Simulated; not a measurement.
# Sr2As4In2K4, PBE: a self-consistent calculation at fixed positions

Program: an electronic-structure code (development build), plane waves with its own PAW datasets. The cell is a slab in vacuum. It was generated, and needn't be a real material.

## Input

Lengths are in Å, energies in eV and positions fractional. Keys for the starting density, mixing and convergence are left out.

```yaml
crystal:
  lattice:
    - [9.232319, 0.0, 0.0]
    - [2.649026, -6.517591, 0.0]
    - [0.0, 0.0, 17.215413]
  atoms:
    - { symbol: Sr, position: [0.714108, 0.167754, 0.26752] }
    - { symbol: Sr, position: [0.88895, 0.109008, 0.070652] }
    - { symbol: As, position: [0.145091, 0.653768, 0.022349] }
    - { symbol: As, position: [0.499613, 0.565794, 0.334881] }
    - { symbol: As, position: [0.621679, 0.89982, 0.145304] }
    - { symbol: As, position: [0.99775, 0.31727, 0.221673] }
    - { symbol: In, position: [0.909426, 0.571577, 0.090683] }
    - { symbol: In, position: [0.719891, 0.669324, 0.28762] }
    - { symbol: K, position: [0.541693, 0.450826, 0.12194] }
    - { symbol: K, position: [0.092958, 0.790074, 0.237748] }
    - { symbol: K, position: [0.280337, 0.116721, 0.072562] }
    - { symbol: K, position: [0.383778, 0.101889, 0.296487] }
kpoints:
  mp_grid: { grid: [2, 3, 1], shift: [0.5, 0.5, 0.0] }
magnetization:
  spin_polarized: false
scf:
  occupations: { method: fermi_dirac }
  lower_state_search: "off"
hamiltonian:
  pseudopotentials: { kind: paw }
  xc: pbe
basis:
  ecutwfc: 420
```

## Result

- Free energy: -43862.1968 eV per cell, -3655.1831 eV per atom (its zero depends on the PAW datasets)
- Energy extrapolated to zero smearing: -43862.0913 eV per cell
- Valence electrons: 142
- k-points at the start of the run: 3
- Spin: not polarised

Electrons near each atom are the smooth valence density's integral over a sphere (radii in Å: Sr 1.40, As 1.40, In 1.40, K 1.40). The spheres may overlap, only waves up to 11 Å⁻¹ are summed, and the values aren't ionic charges.

| Atom | Electrons |
|---|---|
| Sr 1 | 8.09 |
| Sr 2 | 8.01 |
| As 3 | 13.81 |
| As 4 | 13.95 |
| As 5 | 13.94 |
| As 6 | 13.92 |
| In 7 | 11.40 |
| In 8 | 11.45 |
| K 9 | 7.85 |
| K 10 | 7.82 |
| K 11 | 7.83 |
| K 12 | 7.83 |

Long-wave Fourier components of the smooth valence density, as its integral over the cell times exp(-iG·r), in electrons:

| h k l | d, Å | Re | Im |
|---|---|---|---|
| 0 0 1 | 17.215 | 46.5 | -101 |
| 0 0 2 | 8.608 | -28.5 | -32.0 |
| 1 0 0 | 8.553 | 2.36 | 15.4 |
| 1 0 1 | 7.660 | 42.7 | 3.30 |
| 1 0 -1 | 7.660 | 2.28 | -9.01 |
| 0 1 0 | 6.518 | -14.4 | 11.0 |
| 1 1 0 | 6.495 | -8.75 | -6.00 |
| 0 1 1 | 6.095 | 3.34 | 12.7 |
| 0 1 -1 | 6.095 | -2.17 | -2.85 |
| 1 1 1 | 6.077 | -23.4 | 20.3 |
| 1 1 -1 | 6.077 | 3.58 | 2.69 |
| 1 0 2 | 6.067 | 20.1 | -40.3 |
| 1 0 -2 | 6.067 | 5.83 | -0.92 |
| 0 0 3 | 5.739 | 16.6 | -3.10 |

This state isn't known to be the ground state.
